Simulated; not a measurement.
# LiBC4N4, RPBE: a self-consistent calculation at fixed positions

Program: an electronic-structure code (development build), plane waves with its own PAW datasets. The cell matches entry 4308584 of the Crystallography Open Database, at 0.997 times its volume per atom.

## Input

Lengths are in Å, energies in eV and positions fractional. Keys for the starting density, mixing and convergence are left out.

```yaml
crystal:
  lattice:
    - [5.476731, 0.0, 0.0]
    - [0.0, 5.476731, 0.0]
    - [0.0, 0.0, 5.476731]
  atoms:
    - { symbol: Li, position: [0.5, 0.5, 0.5] }
    - { symbol: B, position: [0.0, 0.0, 0.0] }
    - { symbol: C, position: [0.83314, 0.16686, 0.16686] }
    - { symbol: C, position: [0.16686, 0.16686, 0.83314] }
    - { symbol: C, position: [0.16686, 0.83314, 0.16686] }
    - { symbol: C, position: [0.83314, 0.83314, 0.83314] }
    - { symbol: "N", position: [0.7129, 0.2871, 0.2871] }
    - { symbol: "N", position: [0.2871, 0.2871, 0.7129] }
    - { symbol: "N", position: [0.2871, 0.7129, 0.2871] }
    - { symbol: "N", position: [0.7129, 0.7129, 0.7129] }
kpoints:
  mp_grid: { grid: [4, 4, 4], shift: [0.0, 0.0, 0.0] }
magnetization:
  spin_polarized: false
scf:
  occupations: { method: fermi_dirac }
  lower_state_search: "off"
hamiltonian:
  pseudopotentials: { kind: paw }
  xc: rpbe
basis:
  ecutwfc: 420
```

## Result

- Free energy: -2914.5914 eV per cell, -291.4591 eV per atom (its zero depends on the PAW datasets)
- Energy extrapolated to zero smearing: -2914.5914 eV per cell
- Valence electrons: 42
- k-points at the start of the run: 10
- Spin: not polarised

Electrons near each atom are the smooth valence density's integral over a sphere (radii in Å: Li 1.40, B 1.15, C 1.06, N 1.02). The spheres may overlap, only waves up to 11 Å⁻¹ are summed, and the values aren't ionic charges.

| Atom | Electrons |
|---|---|
| Li 1 | 3.34 |
| B 2 | 3.98 |
| C 3 | 4.83 |
| C 4 | 4.83 |
| C 5 | 4.83 |
| C 6 | 4.83 |
| N 7 | 5.35 |
| N 8 | 5.35 |
| N 9 | 5.35 |
| N 10 | 5.35 |

Long-wave Fourier components of the smooth valence density, as its integral over the cell times exp(-iG·r), in electrons:

| h k l | d, Å | Re | Im |
|---|---|---|---|
| 0 0 1 | 5.477 | 2.25 | 0.00 |
| 0 1 0 | 5.477 | 2.25 | 0.00 |
| 1 0 0 | 5.477 | 2.25 | 0.00 |
| 0 1 1 | 3.873 | 7.58 | 0.00 |
| 0 1 -1 | 3.873 | 7.58 | 0.00 |
| 1 0 1 | 3.873 | 7.58 | 0.00 |
| 1 0 -1 | 3.873 | 7.58 | 0.00 |
| 1 1 0 | 3.873 | 7.58 | 0.00 |
| 1 -1 0 | 3.873 | 7.58 | 0.00 |
| 1 1 1 | 3.162 | 0.59 | -19.2 |
| 1 1 -1 | 3.162 | 0.59 | 19.2 |
| 1 -1 1 | 3.162 | 0.59 | 19.2 |
| 1 -1 -1 | 3.162 | 0.59 | -19.2 |
| 0 0 2 | 2.738 | -12.1 | 0.00 |

This state isn't known to be the ground state.
